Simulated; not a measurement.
# Hg4Br4S4Cu4, r2SCAN: a self-consistent calculation at fixed positions

Program: an electronic-structure code (development build), plane waves with its own PAW datasets. The cell is disordered. It was generated, and needn't be a real material.

## Input

Lengths are in Å, energies in eV and positions fractional. Keys for the starting density, mixing and convergence are left out.

```yaml
crystal:
  lattice:
    - [6.333245, -4.038304, 0.834719]
    - [1.750742, 6.317859, -0.933055]
    - [-0.764038, 1.510397, 8.546042]
  atoms:
    - { symbol: Hg, position: [0.129376, 0.632104, 0.803306] }
    - { symbol: Hg, position: [0.479685, 0.543841, 0.654501] }
    - { symbol: Br, position: [0.707104, 0.235239, 0.705536] }
    - { symbol: Br, position: [0.211458, 0.436554, 0.093725] }
    - { symbol: Hg, position: [0.341212, 0.953187, 0.573744] }
    - { symbol: Hg, position: [0.864644, 0.847354, 0.634866] }
    - { symbol: S, position: [0.723503, 0.679084, 0.940739] }
    - { symbol: S, position: [0.447213, 0.287903, 0.927105] }
    - { symbol: S, position: [0.378379, 0.652589, 0.351863] }
    - { symbol: S, position: [0.151356, 0.217637, 0.722654] }
    - { symbol: Br, position: [0.124137, 0.120406, 0.334754] }
    - { symbol: Br, position: [0.07993, 0.985338, 0.00041] }
    - { symbol: Cu, position: [0.729967, 0.883608, 0.239209] }
    - { symbol: Cu, position: [0.977928, 0.597689, 0.337774] }
    - { symbol: Cu, position: [0.542749, 0.246015, 0.314596] }
    - { symbol: Cu, position: [0.805319, 0.29221, 0.046805] }
kpoints:
  mp_grid: { grid: [3, 3, 2], shift: [0.5, 0.0, 0.5] }
magnetization:
  spin_polarized: false
scf:
  occupations: { method: fermi_dirac, width: 0.0738 }
  lower_state_search: "off"
hamiltonian:
  pseudopotentials: { kind: paw }
  xc: r2scan
basis:
  ecutwfc: 500
```

## Result

- Free energy: -96620.5926 eV per cell, -6038.7870 eV per atom (its zero depends on the PAW datasets)
- Energy extrapolated to zero smearing: -96620.5072 eV per cell
- Valence electrons: 208
- k-points at the start of the run: 9
- Spin: not polarised

Electrons near each atom are the smooth valence density's integral over a sphere (radii in Å: Hg 1.40, Br 1.40, S 1.32, Cu 1.40). The spheres may overlap, only waves up to 11 Å⁻¹ are summed, and the values aren't ionic charges.

| Atom | Electrons |
|---|---|
| Hg 1 | 18.47 |
| Hg 2 | 18.43 |
| Br 3 | 5.99 |
| Br 4 | 5.99 |
| Hg 5 | 18.44 |
| Hg 6 | 18.46 |
| S 7 | 4.95 |
| S 8 | 4.93 |
| S 9 | 4.99 |
| S 10 | 5.03 |
| Br 11 | 6.02 |
| Br 12 | 5.98 |
| Cu 13 | 17.87 |
| Cu 14 | 17.84 |
| Cu 15 | 17.87 |
| Cu 16 | 17.92 |

Long-wave Fourier components of the smooth valence density, as its integral over the cell times exp(-iG·r), in electrons:

| h k l | d, Å | Re | Im |
|---|---|---|---|
| 0 0 1 | 8.697 | -19.3 | 2.19 |
| 1 0 0 | 7.188 | 3.82 | 13.3 |
| 0 1 0 | 6.308 | -7.32 | 12.5 |
| 1 0 -1 | 5.709 | -8.91 | 14.0 |
| 1 -1 0 | 5.673 | -6.42 | -16.8 |
| 1 0 1 | 5.385 | 45.6 | 14.7 |
| 0 1 -1 | 5.141 | 6.31 | -16.9 |
| 0 1 1 | 5.072 | -33.7 | -32.5 |
| 1 -1 -1 | 4.827 | -9.17 | 4.46 |
| 1 -1 1 | 4.679 | -13.7 | 27.2 |
| 0 0 2 | 4.348 | -31.3 | -12.1 |
| 1 1 0 | 4.156 | 2.26 | 34.5 |
| 1 0 -2 | 3.822 | -11.3 | -19.7 |
| 1 1 -1 | 3.815 | 1.85 | -27.6 |

This state isn't known to be the ground state.
